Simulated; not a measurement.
# ONa2, a composed functional: a self-consistent calculation at fixed positions

Program: an electronic-structure code (development build), plane waves with its own PAW datasets. The cell matches entry 1010876 of the Crystallography Open Database, at 1.036 times its volume per atom.

## Input

Lengths are in Å, energies in eV and positions fractional. Keys for the starting density, mixing and convergence are left out.

```yaml
crystal:
  lattice:
    - [0.0, 2.808286, 2.808286]
    - [2.808286, 0.0, 2.808286]
    - [2.808286, 2.808286, 0.0]
  atoms:
    - { symbol: O, position: [0.0, 0.0, 0.0] }
    - { symbol: Na, position: [0.25, 0.25, 0.25] }
    - { symbol: Na, position: [0.75, 0.75, 0.75] }
kpoints:
  mp_grid: { grid: [3, 3, 3], shift: [0, 0, 0] }
magnetization:
  spin_polarized: false
scf:
  occupations: { method: fermi_dirac }
hamiltonian:
  pseudopotentials: { kind: paw }
  xc:
    exchange: pbe
    correlation: pbe
    exx: { coeff: 0.106, omega: 0.213 }
basis:
  ecutwfc: 420
```

## Result

The hybrid ran on the mesh above. Its free energy and density were then corrected to a 6×6×6 mesh, by adding the change that a PBE run showed between the two meshes.

- Free energy: -3541.3649 eV per cell, -1180.4550 eV per atom (its zero depends on the PAW datasets)
- Valence electrons: 24
- k-points at the start of the run: 4
- Spin: not polarised

Electrons near each atom are the smooth valence density's integral over a sphere (radii in Å: O 0.95, Na 1.40). The spheres may overlap, only waves up to 11 Å⁻¹ are summed, and the values aren't ionic charges.

| Atom | Electrons |
|---|---|
| O 1 | 5.58 |
| Na 2 | 8.42 |
| Na 3 | 8.42 |

Long-wave Fourier components of the smooth valence density, as its integral over the cell times exp(-iG·r), in electrons:

| h k l | d, Å | Re | Im |
|---|---|---|---|
| 0 0 1 | 3.243 | 4.93 | 0.00 |
| 0 1 0 | 3.243 | 4.93 | 0.00 |
| 1 0 0 | 3.243 | 4.93 | 0.00 |
| 1 1 1 | 3.243 | 4.93 | 0.00 |
| 0 1 1 | 2.808 | -8.61 | 0.00 |
| 1 0 1 | 2.808 | -8.61 | 0.00 |
| 1 1 0 | 2.808 | -8.61 | 0.00 |
| 0 1 -1 | 1.986 | 13.5 | 0.00 |
| 1 0 -1 | 1.986 | 13.5 | 0.00 |
| 1 1 2 | 1.986 | 13.5 | 0.00 |
| 1 2 1 | 1.986 | 13.5 | 0.00 |
| 1 -1 0 | 1.986 | 13.5 | 0.00 |
| 2 1 1 | 1.986 | 13.5 | 0.00 |
| 0 1 2 | 1.694 | 2.19 | 0.00 |

This state isn't known to be the ground state.
